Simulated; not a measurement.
# LuNaS2, PBE: a self-consistent calculation at fixed positions

Program: an electronic-structure code (development build), plane waves with its own PAW datasets. The cell matches entry 2019541 of the Crystallography Open Database, at 1.027 times its volume per atom.

## Input

Lengths are in Å, energies in eV and positions fractional. Keys for the starting density, mixing and convergence are left out.

```yaml
crystal:
  lattice:
    - [3.925925, 0.0, 0.0]
    - [-1.962962, 3.399952, 0.0]
    - [0.0, -2.266632, 6.676231]
  atoms:
    - { symbol: Lu, position: [0.5, 1.0, 0.5], spin: 0.25 }
    - { symbol: Na, position: [0.0, 0.0, 0.0], spin: 0.25 }
    - { symbol: S, position: [0.24146, 0.48292, 0.72438], spin: 0.25 }
    - { symbol: S, position: [0.75854, 0.51708, 0.27562], spin: 0.25 }
kpoints:
  mp_grid: { grid: [5, 6, 3], shift: [0.5, 0.0, 0.5] }
magnetization:
  spin_polarized: true
scf:
  occupations: { method: fermi_dirac, width: 0.0911 }
hamiltonian:
  pseudopotentials: { kind: paw }
  xc: pbe
basis:
  ecutwfc: 420
total_charge: -1.0
```

## Result

- Free energy: -18020.4809 eV per cell, -4505.1202 eV per atom (its zero depends on the PAW datasets)
- Energy extrapolated to zero smearing: -18020.4606 eV per cell
- Valence electrons: 47
- k-points at the start of the run: 46
- Spin: collinear, with every site's spin moment under 0.01 μB

Electrons near each atom are the smooth valence density's integral over a sphere (radii in Å: Lu 1.40, Na 1.40, S 1.32). The spheres may overlap, only waves up to 11 Å⁻¹ are summed, and the values aren't ionic charges.

| Atom | Electrons |
|---|---|
| Lu 1 | 23.06 |
| Na 2 | 8.30 |
| S 3 | 5.50 |
| S 4 | 5.50 |

Long-wave Fourier components of the smooth valence density, as its integral over the cell times exp(-iG·r), in electrons:

| h k l | d, Å | Re | Im |
|---|---|---|---|
| 0 0 1 | 6.676 | -16.2 | 0.00 |
| 0 1 -1 | 3.352 | -11.0 | 0.00 |
| 1 0 0 | 3.352 | -11.0 | 0.00 |
| 1 -1 0 | 3.352 | -11.0 | 0.00 |
| 0 0 2 | 3.338 | 19.1 | 0.00 |
| 0 1 0 | 3.220 | 18.7 | 0.00 |
| 1 0 -1 | 3.220 | 18.7 | 0.00 |
| 1 -1 1 | 3.220 | 18.7 | 0.00 |
| 0 1 -2 | 2.813 | 27.6 | 0.00 |
| 1 0 1 | 2.813 | 27.6 | 0.00 |
| 1 -1 -1 | 2.813 | 27.6 | 0.00 |
| 0 1 1 | 2.592 | -8.41 | 0.00 |
| 1 0 -2 | 2.592 | -8.42 | 0.00 |
| 1 -1 2 | 2.592 | -8.42 | 0.00 |

This state isn't known to be the ground state.
